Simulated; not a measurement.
# Ta6Al2C4, r2SCAN: a self-consistent calculation at fixed positions

Program: an electronic-structure code (development build), plane waves with its own PAW datasets. The cell is strained, with displaced atoms. It was generated, and needn't be a real material.

## Input

Lengths are in Å, energies in eV and positions fractional. Keys for the starting density, mixing and convergence are left out.

```yaml
crystal:
  lattice:
    - [3.137185, 0.007285, 0.003677]
    - [-1.562284, 2.70799, 0.001003]
    - [0.022772, 0.020321, 19.423761]
  atoms:
    - { symbol: Ta, position: [0.646743, 0.316401, 0.638724] }
    - { symbol: Ta, position: [0.319113, 0.669163, 0.137433] }
    - { symbol: Ta, position: [0.690124, 0.339602, 0.8552] }
    - { symbol: Ta, position: [0.334134, 0.634306, 0.365761] }
    - { symbol: Ta, position: [0.015962, 0.987495, 0.498616] }
    - { symbol: Ta, position: [0.95665, 0.013791, 0.003583] }
    - { symbol: Al, position: [0.999757, 0.98882, 0.749725] }
    - { symbol: Al, position: [0.011953, 0.014741, 0.255912] }
    - { symbol: C, position: [0.314553, 0.627109, 0.573553] }
    - { symbol: C, position: [0.642922, 0.273454, 0.071082] }
    - { symbol: C, position: [0.350172, 0.68007, 0.929312] }
    - { symbol: C, position: [0.65109, 0.32674, 0.433081] }
kpoints:
  mp_grid: { grid: [7, 7, 1], shift: [0.5, 0.0, 0.5] }
magnetization:
  spin_polarized: false
scf:
  occupations: { method: methfessel_paxton, width: 0.1386 }
  lower_state_search: "off"
hamiltonian:
  pseudopotentials: { kind: paw }
  xc: r2scan
basis:
  ecutwfc: 500
```

## Result

- Free energy: -61759.7176 eV per cell, -5146.6431 eV per atom (its zero depends on the PAW datasets)
- Energy extrapolated to zero smearing: -61759.7189 eV per cell
- Valence electrons: 100
- k-points at the start of the run: 25
- Spin: not polarised

Electrons near each atom are the smooth valence density's integral over a sphere (radii in Å: Ta 1.40, Al 1.40, C 1.06). The spheres may overlap, only waves up to 11 Å⁻¹ are summed, and the values aren't ionic charges.

| Atom | Electrons |
|---|---|
| Ta 1 | 11.37 |
| Ta 2 | 11.35 |
| Ta 3 | 11.24 |
| Ta 4 | 11.38 |
| Ta 5 | 11.45 |
| Ta 6 | 11.47 |
| Al 7 | 2.33 |
| Al 8 | 2.18 |
| C 9 | 4.00 |
| C 10 | 4.13 |
| C 11 | 3.89 |
| C 12 | 4.11 |

Long-wave Fourier components of the smooth valence density, as the integral over the cell of the density times exp(-iG·r), in electrons:

| h k l | d, Å | Re | Im |
|---|---|---|---|
| 0 0 1 | 19.424 | -0.70 | 0.36 |
| 0 0 2 | 9.712 | 20.2 | -0.48 |
| 0 0 3 | 6.475 | -0.79 | -3.09 |
| 0 0 4 | 4.856 | -16.6 | -1.28 |
| 0 0 5 | 3.885 | 1.95 | -2.64 |
| 0 0 6 | 3.237 | 17.8 | 0.83 |
| 0 0 7 | 2.775 | 0.28 | 1.12 |
| 1 0 0 | 2.721 | -3.73 | 0.43 |
| 0 1 0 | 2.712 | -3.62 | -1.43 |
| 1 -1 0 | 2.710 | -3.93 | 1.83 |
| 1 0 1 | 2.696 | -11.5 | 2.22 |
| 1 0 -1 | 2.694 | 12.8 | 2.82 |
| 0 1 1 | 2.686 | 12.9 | 0.15 |
| 0 1 -1 | 2.685 | -9.91 | -0.04 |

This state isn't known to be the ground state.
